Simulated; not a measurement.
# O8Sm2Cl2Bi4Br, a composed functional: a self-consistent calculation at fixed positions

Program: an electronic-structure code (development build), plane waves with its own PAW datasets. The cell is a crystal's, with a point defect. It was generated, and needn't be a real material.

## Input

Lengths are in Å, energies in eV and positions fractional. Keys for the starting density, mixing and convergence are left out.

```yaml
crystal:
  lattice:
    - [7.898019, 0.070651, -0.06699]
    - [0.035326, 4.015887, -0.041738]
    - [3.87189, -0.060773, 8.987209]
  atoms:
    - { symbol: O, position: [0.329317, 0.993009, 0.842382], spin: 0.0 }
    - { symbol: O, position: [0.828194, 0.004254, 0.840578], spin: 0.0 }
    - { symbol: O, position: [0.084215, 0.496352, 0.841201], spin: 0.0 }
    - { symbol: O, position: [0.583733, 0.501248, 0.838923], spin: 0.0 }
    - { symbol: O, position: [0.171509, 0.002447, 0.159815], spin: 0.0 }
    - { symbol: O, position: [0.669318, 0.00593, 0.16103], spin: 0.0 }
    - { symbol: O, position: [0.422917, 0.499669, 0.163499], spin: 0.0 }
    - { symbol: O, position: [0.915891, 0.503517, 0.161383], spin: 0.0 }
    - { symbol: Sm, position: [0.997531, 0.996459, 0.998937], spin: 5.0 }
    - { symbol: Sm, position: [0.509419, 0.001631, 0.995182], spin: 5.0 }
    - { symbol: Cl, position: [0.247906, 0.00375, 0.504108], spin: 0.0 }
    - { symbol: Cl, position: [0.750957, 0.006273, 0.497495], spin: 0.0 }
    - { symbol: Bi, position: [0.388861, 0.49414, 0.714417], spin: 0.0 }
    - { symbol: Bi, position: [0.894312, 0.500719, 0.712816], spin: 0.0 }
    - { symbol: Bi, position: [0.109217, 0.501496, 0.286263], spin: 0.0 }
    - { symbol: Bi, position: [0.606666, 0.501646, 0.286377], spin: 0.0 }
    - { symbol: Br, position: [0.973368, 0.828487, 0.500007], spin: 0.0 }
kpoints:
  mp_grid: { grid: [3, 5, 2], shift: [0.0, 0.0, 0.5] }
magnetization:
  spin_polarized: true
scf:
  occupations: { method: fermi_dirac }
hamiltonian:
  pseudopotentials: { kind: paw }
  xc: { exchange: r2scan, correlation: pbe }
basis:
  ecutwfc: 500
```

## Result

- Free energy: -75660.1258 eV per cell, -4450.5956 eV per atom (its zero depends on the PAW datasets)
- Energy extrapolated to zero smearing: -75660.0823 eV per cell
- Valence electrons: 161
- k-points at the start of the run: 15
- Spin: collinear
- Total spin moment of the cell: about 10.9 μB

Electrons near each atom are the smooth valence density's integral over a sphere (radii in Å: O 0.95, Sm 1.40, Cl 1.28, Bi 1.40, Br 1.40). The spheres may overlap, only waves up to 11 Å⁻¹ are summed, and the values aren't ionic charges. The spin moments are the program's own, from other spheres that don't overlap.

| Atom | Electrons | Spin moment, μB |
|---|---|---|
| O 1 | 5.68 | -0.02 |
| O 2 | 5.72 | -0.03 |
| O 3 | 5.70 | -0.01 |
| O 4 | 5.70 | 0.00 |
| O 5 | 5.69 | -0.03 |
| O 6 | 5.70 | -0.02 |
| O 7 | 5.70 | -0.01 |
| O 8 | 5.69 | 0.00 |
| Sm 9 | 13.57 | 5.00 |
| Sm 10 | 13.58 | 4.99 |
| Cl 11 | 6.35 | 0.07 |
| Cl 12 | 6.67 | 0.12 |
| Bi 13 | 12.60 | 0.01 |
| Bi 14 | 12.85 | 0.01 |
| Bi 15 | 12.87 | 0.01 |
| Bi 16 | 12.64 | 0.01 |
| Br 17 | 7.41 | 0.10 |

Long-wave Fourier components of the smooth valence density, as its integral over the cell times exp(-iG·r), in electrons:

| h k l | d, Å | Re | Im |
|---|---|---|---|
| 0 0 1 | 9.018 | 22.8 | 0.40 |
| 1 0 0 | 7.278 | 5.91 | 1.58 |
| 1 0 1 | 7.189 | -5.55 | 0.40 |
| 1 0 -1 | 4.822 | -5.35 | 0.07 |
| 1 0 2 | 4.745 | 4.84 | 0.94 |
| 0 0 2 | 4.509 | -19.1 | 0.98 |
| 0 1 0 | 4.015 | -6.54 | 3.14 |
| 2 0 1 | 3.948 | -12.5 | -2.55 |
| 0 1 -1 | 3.696 | 18.6 | -3.41 |
| 0 1 1 | 3.640 | 19.1 | -2.44 |
| 2 0 0 | 3.639 | 22.5 | -0.02 |
| 2 0 2 | 3.595 | 24.5 | 0.79 |
| 1 1 0 | 3.552 | 1.24 | 4.63 |
| 1 1 1 | 3.517 | -1.11 | -3.10 |

This state isn't known to be the ground state. An open f shell has many self-consistent states, and a run often ends in a higher one.
